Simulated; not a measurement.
# Cl2Li2, PBE: a self-consistent calculation at fixed positions

Program: an electronic-structure code (development build), plane waves with its own PAW datasets. The cell is a known structure type with other elements put in, at an estimated volume. It was generated, and needn't be a real material.

## Input

Lengths are in Å, energies in eV and positions fractional. Keys for the starting density, mixing and convergence are left out.

```yaml
crystal:
  lattice:
    - [-2.317662, 3.066016, 3.448824]
    - [4.635325, 0.0, 0.0]
    - [2.317662, 3.066016, -3.448824]
  atoms:
    - { symbol: Cl, position: [0.1269, 0.0, 0.1269] }
    - { symbol: Cl, position: [0.8731, 0.0, 0.8731] }
    - { symbol: Li, position: [0.736, 0.236, 0.264] }
    - { symbol: Li, position: [0.264, 0.764, 0.736] }
kpoints:
  mp_grid: { grid: [4, 5, 4], shift: [0.5, 0.5, 0.5] }
magnetization:
  spin_polarized: false
scf:
  occupations: { method: fermi_dirac }
  lower_state_search: "off"
hamiltonian:
  pseudopotentials: { kind: paw }
  xc: pbe
basis:
  ecutwfc: 420
```

## Result

- Free energy: -2561.8833 eV per cell, -640.4708 eV per atom (its zero depends on the PAW datasets)
- Energy extrapolated to zero smearing: -2561.8454 eV per cell
- Valence electrons: 20
- k-points at the start of the run: 26
- Spin: not polarised

Electrons near each atom are the smooth valence density's integral over a sphere (radii in Å: Cl 1.28, Li 1.40). The spheres may overlap, only waves up to 11 Å⁻¹ are summed, and the values aren't ionic charges.

| Atom | Electrons |
|---|---|
| Cl 1 | 7.28 |
| Cl 2 | 7.28 |
| Li 3 | 2.37 |
| Li 4 | 2.37 |

Long-wave Fourier components of the smooth valence density, as its integral over the cell times exp(-iG·r), in electrons:

| h k l | d, Å | Re | Im |
|---|---|---|---|
| 0 0 1 | 4.583 | 6.60 | 0.00 |
| 1 0 0 | 4.583 | 6.60 | 0.00 |
| 0 1 0 | 3.847 | 9.30 | 0.00 |
| 1 -1 -1 | 3.847 | 9.30 | 0.00 |
| 0 1 1 | 3.698 | 2.12 | 0.00 |
| 1 -1 0 | 3.698 | 2.12 | 0.00 |
| 1 0 -1 | 3.449 | 4.54 | 0.00 |
| 1 0 1 | 3.066 | 3.31 | 0.00 |
| 1 -1 -2 | 2.522 | 6.87 | 0.00 |
| 2 -1 -1 | 2.522 | 6.87 | 0.00 |
| 0 1 -1 | 2.522 | 6.87 | 0.00 |
| 1 1 0 | 2.522 | 6.87 | 0.00 |
| 0 1 2 | 2.398 | 0.19 | 0.00 |
| 2 -1 0 | 2.398 | 0.19 | 0.00 |

This state isn't known to be the ground state.
